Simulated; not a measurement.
# Ba2As2Zn2Sb2, a composed functional: a self-consistent calculation at fixed positions

Program: an electronic-structure code (development build), plane waves with its own PAW datasets. The cell is a known structure type with other elements put in, at an estimated volume. It was generated, and needn't be a real material.

## Input

Lengths are in Å, energies in eV and positions fractional. Keys for the starting density, mixing and convergence are left out.

```yaml
crystal:
  lattice:
    - [4.634171, 0.0, 0.0]
    - [0.0, 4.634171, 0.0]
    - [0.0, 0.0, 10.210359]
  atoms:
    - { symbol: Ba, position: [0.75, 0.75, 0.35079] }
    - { symbol: Ba, position: [0.25, 0.25, 0.64921] }
    - { symbol: As, position: [0.25, 0.75, 0.5] }
    - { symbol: As, position: [0.75, 0.25, 0.5] }
    - { symbol: Zn, position: [0.25, 0.75, 0.0] }
    - { symbol: Zn, position: [0.75, 0.25, 0.0] }
    - { symbol: Sb, position: [0.25, 0.25, 0.16604] }
    - { symbol: Sb, position: [0.75, 0.75, 0.83396] }
kpoints:
  mp_grid: { grid: [4, 4, 2], shift: [0.5, 0.5, 0.0] }
magnetization:
  spin_polarized: false
scf:
  occupations: { method: fermi_dirac }
  lower_state_search: "off"
hamiltonian:
  pseudopotentials: { kind: paw }
  xc: { exchange: r2scan, correlation: pbesol }
basis:
  ecutwfc: 500
```

## Result

- Free energy: -41368.1396 eV per cell, -5171.0175 eV per atom (its zero depends on the PAW datasets)
- Energy extrapolated to zero smearing: -41368.0726 eV per cell
- Valence electrons: 104
- k-points at the start of the run: 6
- Spin: not polarised

Electrons near each atom are the smooth valence density's integral over a sphere (radii in Å: Ba 1.40, As 1.40, Zn 1.40, Sb 1.40). The spheres may overlap, only waves up to 11 Å⁻¹ are summed, and the values aren't ionic charges.

| Atom | Electrons |
|---|---|
| Ba 1 | 7.62 |
| Ba 2 | 7.62 |
| As 3 | 14.23 |
| As 4 | 14.23 |
| Zn 5 | 10.99 |
| Zn 6 | 10.99 |
| Sb 7 | 13.06 |
| Sb 8 | 13.06 |

Long-wave Fourier components of the smooth valence density, as its integral over the cell times exp(-iG·r), in electrons:

| h k l | d, Å | Re | Im |
|---|---|---|---|
| 0 0 1 | 10.210 | -2.12 | 0.00 |
| 0 0 2 | 5.105 | 30.6 | 0.00 |
| 0 1 1 | 4.220 | -10.5 | 0.00 |
| 0 1 -1 | 4.220 | 10.5 | 0.00 |
| 1 0 1 | 4.220 | -10.5 | 0.00 |
| 1 0 -1 | 4.220 | 10.5 | 0.00 |
| 0 1 2 | 3.431 | -25.3 | 0.00 |
| 0 1 -2 | 3.431 | 25.3 | 0.00 |
| 1 0 2 | 3.431 | -25.3 | 0.00 |
| 1 0 -2 | 3.431 | 25.3 | 0.00 |
| 0 0 3 | 3.404 | -15.3 | 0.00 |
| 1 1 0 | 3.277 | 12.1 | 0.00 |
| 1 -1 0 | 3.277 | -12.1 | 0.00 |
| 1 1 1 | 3.120 | -8.44 | 0.00 |

This state isn't known to be the ground state.
